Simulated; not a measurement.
# Ga4Se4, CAM-B3LYP: a self-consistent calculation at fixed positions

Program: an electronic-structure code (development build), plane waves with its own PAW datasets. The cell is strained, with displaced atoms. It was generated, and needn't be a real material.

## Input

Lengths are in Å, energies in eV and positions fractional. Keys for the starting density, mixing and convergence are left out.

```yaml
crystal:
  lattice:
    - [3.729764, 0.031241, -0.00284]
    - [-1.837826, 3.211597, 0.042671]
    - [-0.012056, 0.202218, 15.908887]
  atoms:
    - { symbol: Ga, position: [0.320082, 0.664814, 0.896241] }
    - { symbol: Ga, position: [0.700124, 0.374336, 0.403879] }
    - { symbol: Ga, position: [0.317433, 0.648608, 0.597496] }
    - { symbol: Ga, position: [0.629446, 0.297379, 0.096049] }
    - { symbol: Se, position: [0.307535, 0.672476, 0.177285] }
    - { symbol: Se, position: [0.671775, 0.306021, 0.667378] }
    - { symbol: Se, position: [0.361777, 0.70866, 0.324708] }
    - { symbol: Se, position: [0.576284, 0.299635, 0.82188] }
kpoints:
  mp_grid: { grid: [3, 3, 1], shift: [0, 0, 0] }
magnetization:
  spin_polarized: false
scf:
  occupations: { method: fermi_dirac }
hamiltonian:
  pseudopotentials: { kind: paw }
  xc: cam_b3lyp
basis:
  ecutwfc: 420
```

## Result

The hybrid ran on the mesh above. Its free energy and density were then corrected to a 6×6×2 mesh, by adding the change that a BLYP run showed between the two meshes.

- Free energy: -37101.5994 eV per cell, -4637.6999 eV per atom (its zero depends on the PAW datasets)
- Valence electrons: 116
- k-points at the start of the run: 5
- Spin: not polarised

Electrons near each atom are the smooth valence density's integral over a sphere (radii in Å: Ga 1.40, Se 1.40). The spheres may overlap, only waves up to 11 Å⁻¹ are summed, and the values aren't ionic charges.

| Atom | Electrons |
|---|---|
| Ga 1 | 12.07 |
| Ga 2 | 11.98 |
| Ga 3 | 12.10 |
| Ga 4 | 11.99 |
| Se 5 | 15.26 |
| Se 6 | 15.25 |
| Se 7 | 15.25 |
| Se 8 | 15.24 |

Long-wave Fourier components of the smooth valence density, as its integral over the cell times exp(-iG·r), in electrons:

| h k l | d, Å | Re | Im |
|---|---|---|---|
| 0 0 1 | 15.905 | -1.41 | 0.26 |
| 0 0 2 | 7.952 | -18.8 | -0.61 |
| 0 0 3 | 5.302 | -0.87 | 1.28 |
| 0 0 4 | 3.976 | -48.1 | -2.40 |
| 1 0 0 | 3.253 | -44.4 | -5.37 |
| 0 1 0 | 3.226 | -35.6 | -0.53 |
| 1 -1 0 | 3.206 | -42.2 | -2.44 |
| 1 0 1 | 3.194 | -14.7 | -7.84 |
| 0 0 5 | 3.181 | 3.41 | -4.08 |
| 1 0 -1 | 3.180 | 8.41 | -2.01 |
| 0 1 1 | 3.178 | 22.8 | -1.60 |
| 1 -1 -1 | 3.151 | -12.5 | -4.97 |
| 0 1 -1 | 3.146 | -16.1 | -1.63 |
| 1 -1 1 | 3.134 | 16.1 | 1.91 |

This state isn't known to be the ground state.
